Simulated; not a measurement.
# ScO2Cu, a composed functional: a self-consistent calculation at fixed positions

Program: an electronic-structure code (development build), plane waves with its own PAW datasets. The cell matches entry 1539824 of the Crystallography Open Database, at 0.990 times its volume per atom.

## Input

Lengths are in Å, energies in eV and positions fractional. Keys for the starting density, mixing and convergence are left out.

```yaml
crystal:
  lattice:
    - [1.60233092, 0.92510131, 5.67712994]
    - [-1.60233092, 0.92510131, 5.67712994]
    - [0.0, -1.85021258, 5.67712994]
  atoms:
    - { symbol: Sc, position: [0.5, 0.5, 0.5], spin: 0.0 }
    - { symbol: O, position: [0.1052, 0.1052, 0.1052], spin: 0.0 }
    - { symbol: O, position: [0.8948, 0.8948, 0.8948], spin: 0.0 }
    - { symbol: Cu, position: [0.0, 0.0, 0.0], spin: 1.0 }
kpoints:
  mp_grid: { grid: [4, 4, 4], shift: [0, 0, 0] }
magnetization:
  spin_polarized: true
scf:
  occupations: { method: fermi_dirac }
hamiltonian:
  pseudopotentials: { kind: paw }
  xc: { preset: r2scan0, exx: 0.193 }
basis:
  ecutwfc: 500
```

## Result

The hybrid ran on the mesh above. Its free energy and density were then corrected to a 7×7×7 mesh, by adding the change that an r2SCAN run showed between the two meshes.

- Free energy: -9911.5222 eV per cell, -2477.8805 eV per atom (its zero depends on the PAW datasets)
- Valence electrons: 42
- k-points at the start of the run: 13
- Spin: collinear, with every site's spin moment under 0.01 μB

Electrons near each atom are the smooth valence density's integral over a sphere (radii in Å: Sc 1.40, O 0.95, Cu 1.40). The spheres may overlap, only waves up to 11 Å⁻¹ are summed, and the values aren't ionic charges.

| Atom | Electrons |
|---|---|
| Sc 1 | 9.84 |
| O 2 | 5.84 |
| O 3 | 5.84 |
| Cu 4 | 19.25 |

Long-wave Fourier components of the smooth valence density, as its integral over the cell times exp(-iG·r), in electrons:

| h k l | d, Å | Re | Im |
|---|---|---|---|
| 1 1 1 | 5.677 | 3.95 | 0.00 |
| 2 2 2 | 2.839 | 14.3 | 0.00 |
| 0 1 0 | 2.739 | 15.0 | 0.00 |
| 1 0 0 | 2.739 | 15.0 | 0.00 |
| 0 0 1 | 2.739 | 15.0 | 0.00 |
| 0 1 1 | 2.639 | 21.3 | 0.00 |
| 1 0 1 | 2.639 | 21.3 | 0.00 |
| 1 1 0 | 2.639 | 21.3 | 0.00 |
| 1 2 1 | 2.325 | 11.2 | 0.00 |
| 2 1 1 | 2.325 | 11.2 | 0.00 |
| 1 1 2 | 2.325 | 11.2 | 0.00 |
| 1 2 2 | 2.152 | 0.97 | 0.00 |
| 2 2 1 | 2.152 | 0.97 | 0.00 |
| 2 1 2 | 2.152 | 0.97 | 0.00 |

This state isn't known to be the ground state.
